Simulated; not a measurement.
# SnTa2, PBE: a self-consistent calculation at fixed positions

Program: an electronic-structure code (development build), plane waves with its own PAW datasets. The cell is a known structure type with other elements put in, then strained and with its atoms displaced. It was generated, and needn't be a real material.

## Input

Lengths are in Å, energies in eV and positions fractional. Keys for the starting density, mixing and convergence are left out.

```yaml
crystal:
  lattice:
    - [-0.005577, 3.467414, 3.454253]
    - [3.448225, 0.000684, 3.447992]
    - [3.469388, 3.482315, -0.020478]
  atoms:
    - { symbol: Sn, position: [0.052966, 0.98469, 0.965056] }
    - { symbol: Ta, position: [0.278307, 0.211074, 0.193307] }
    - { symbol: Ta, position: [0.825915, 0.749533, 0.779573] }
kpoints:
  mp_grid: { grid: [5, 5, 5], shift: [0.0, 0.0, 0.0] }
magnetization:
  spin_polarized: false
scf:
  occupations: { method: tetrahedron }
  lower_state_search: "off"
hamiltonian:
  pseudopotentials: { kind: paw }
  xc: pbe
basis:
  ecutwfc: 420
```

## Result

- Free energy: -25885.0094 eV per cell, -8628.3365 eV per atom (its zero depends on the PAW datasets)
- Valence electrons: 40
- k-points at the start of the run: 63
- Spin: not polarised

Electrons near each atom are the smooth valence density's integral over a sphere (radii in Å: Sn 1.40, Ta 1.40). The spheres may overlap, only waves up to 11 Å⁻¹ are summed, and the values aren't ionic charges.

| Atom | Electrons |
|---|---|
| Sn 1 | 12.50 |
| Ta 2 | 10.90 |
| Ta 3 | 10.94 |

Long-wave Fourier components of the smooth valence density, as its integral over the cell times exp(-iG·r), in electrons:

| h k l | d, Å | Re | Im |
|---|---|---|---|
| 0 0 1 | 4.024 | 14.5 | 2.60 |
| 1 0 0 | 4.001 | 11.9 | -4.11 |
| 1 1 1 | 3.992 | 0.97 | 0.91 |
| 0 1 0 | 3.991 | 12.1 | 1.22 |
| 1 0 1 | 3.474 | -4.22 | 2.27 |
| 0 1 1 | 3.462 | -4.87 | -0.02 |
| 1 1 0 | 3.461 | -5.27 | 0.78 |
| 1 1 2 | 2.458 | 13.2 | 1.12 |
| 0 1 -1 | 2.457 | 16.5 | -0.44 |
| 1 0 -1 | 2.457 | 14.8 | -7.47 |
| 2 1 1 | 2.447 | 12.9 | -5.47 |
| 1 -1 0 | 2.447 | 14.9 | -7.05 |
| 1 2 1 | 2.438 | 14.2 | 0.57 |
| 1 0 2 | 2.100 | 0.65 | 1.35 |

This state isn't known to be the ground state.
